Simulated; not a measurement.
# GaNi2Hf, r2SCAN: a self-consistent calculation at fixed positions

Program: an electronic-structure code (development build), plane waves with its own PAW datasets. The cell matches entry 1523077 of the Crystallography Open Database, at 0.971 times its volume per atom.

## Input

Lengths are in Å, energies in eV and positions fractional. Keys for the starting density, mixing and convergence are left out.

```yaml
crystal:
  lattice:
    - [0.0, 2.992903, 2.992903]
    - [2.992903, 0.0, 2.992903]
    - [2.992903, 2.992903, 0.0]
  atoms:
    - { symbol: Ga, position: [0.0, 0.0, 0.0] }
    - { symbol: Ni, position: [0.25, 0.25, 0.25] }
    - { symbol: Ni, position: [0.75, 0.75, 0.75] }
    - { symbol: Hf, position: [0.5, 0.5, 0.5] }
kpoints:
  mp_grid: { grid: [5, 5, 5], shift: [0.0, 0.0, 0.0] }
magnetization:
  spin_polarized: false
scf:
  occupations: { method: fermi_dirac, width: 0.0745 }
  lower_state_search: "off"
hamiltonian:
  pseudopotentials: { kind: paw }
  xc: r2scan
basis:
  ecutwfc: 500
```

## Result

- Free energy: -31216.1215 eV per cell, -7804.0304 eV per atom (its zero depends on the PAW datasets)
- Energy extrapolated to zero smearing: -31216.0924 eV per cell
- Valence electrons: 75
- k-points at the start of the run: 10
- Spin: not polarised

Electrons near each atom are the smooth valence density's integral over a sphere (radii in Å: Ga 1.40, Ni 1.38, Hf 1.40). The spheres may overlap, only waves up to 11 Å⁻¹ are summed, and the values aren't ionic charges.

| Atom | Electrons |
|---|---|
| Ga 1 | 12.51 |
| Ni 2 | 18.06 |
| Ni 3 | 18.06 |
| Hf 4 | 24.29 |

Long-wave Fourier components of the smooth valence density, as its integral over the cell times exp(-iG·r), in electrons:

| h k l | d, Å | Re | Im |
|---|---|---|---|
| 0 0 1 | 3.456 | -9.15 | 0.00 |
| 0 1 0 | 3.456 | -9.15 | 0.00 |
| 1 0 0 | 3.456 | -9.15 | 0.00 |
| 1 1 1 | 3.456 | -9.15 | 0.00 |
| 0 1 1 | 2.993 | -0.85 | 0.00 |
| 1 0 1 | 2.993 | -0.85 | 0.00 |
| 1 1 0 | 2.993 | -0.85 | 0.00 |
| 1 2 1 | 2.116 | 42.1 | 0.00 |
| 2 1 1 | 2.116 | 42.1 | 0.00 |
| 0 1 -1 | 2.116 | 42.1 | 0.00 |
| 1 0 -1 | 2.116 | 42.1 | 0.00 |
| 1 1 2 | 2.116 | 42.1 | 0.00 |
| 1 -1 0 | 2.116 | 42.1 | 0.00 |
| 0 1 2 | 1.805 | -4.28 | 0.00 |

This state isn't known to be the ground state.
